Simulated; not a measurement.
# Gd, r2SCAN: a self-consistent calculation at fixed positions

Program: an electronic-structure code (development build), plane waves with its own PAW datasets. The cell matches entry 1526591 of the Crystallography Open Database, at 1.021 times its volume per atom.

## Input

Lengths are in Å, energies in eV and positions fractional. Keys for the starting density, mixing and convergence are left out.

```yaml
crystal:
  lattice:
    - [3.87090911, 0.0, 0.0]
    - [0.0, 3.93625493, 0.0]
    - [0.0, 0.0, 11.76023369]
  atoms:
    - { symbol: Gd, position: [0.5, 0.5, 0.5] }
kpoints:
  mp_grid: { grid: [5, 5, 2], shift: [0.0, 0.5, 0.0] }
magnetization:
  spin_polarized: false
scf:
  occupations: { method: fermi_dirac }
hamiltonian:
  pseudopotentials: { kind: paw }
  xc: r2scan
basis:
  ecutwfc: 500
```

## Result

- Free energy: -9336.8448 eV per cell, -9336.8448 eV per atom (its zero depends on the PAW datasets)
- Energy extrapolated to zero smearing: -9336.8012 eV per cell
- Valence electrons: 18
- k-points at the start of the run: 26 (the crystal's symmetry wasn't imposed)
- Spin: not polarised

Electrons near each atom are the smooth valence density's integral over a sphere (radii in Å: Gd 1.40). The spheres may overlap, only waves up to 11 Å⁻¹ are summed, and the values aren't ionic charges.

| Atom | Electrons |
|---|---|
| Gd 1 | 15.75 |

Long-wave Fourier components of the smooth valence density, as its integral over the cell times exp(-iG·r), in electrons:

| h k l | d, Å | Re | Im |
|---|---|---|---|
| 0 0 1 | 11.760 | -17.2 | 0.00 |
| 0 0 2 | 5.880 | 15.3 | 0.00 |
| 0 1 0 | 3.936 | -12.4 | 0.00 |
| 0 0 3 | 3.920 | -13.0 | 0.00 |
| 1 0 0 | 3.871 | -12.3 | 0.00 |
| 0 1 1 | 3.733 | 12.1 | 0.00 |
| 0 1 -1 | 3.733 | 12.1 | 0.00 |
| 1 0 1 | 3.677 | 12.0 | 0.00 |
| 1 0 -1 | 3.677 | 12.0 | 0.00 |
| 0 1 2 | 3.271 | -11.3 | 0.00 |
| 0 1 -2 | 3.271 | -11.3 | 0.00 |
| 1 0 2 | 3.233 | -11.2 | 0.00 |
| 1 0 -2 | 3.233 | -11.2 | 0.00 |
| 0 0 4 | 2.940 | 10.7 | 0.00 |

This state isn't known to be the ground state.
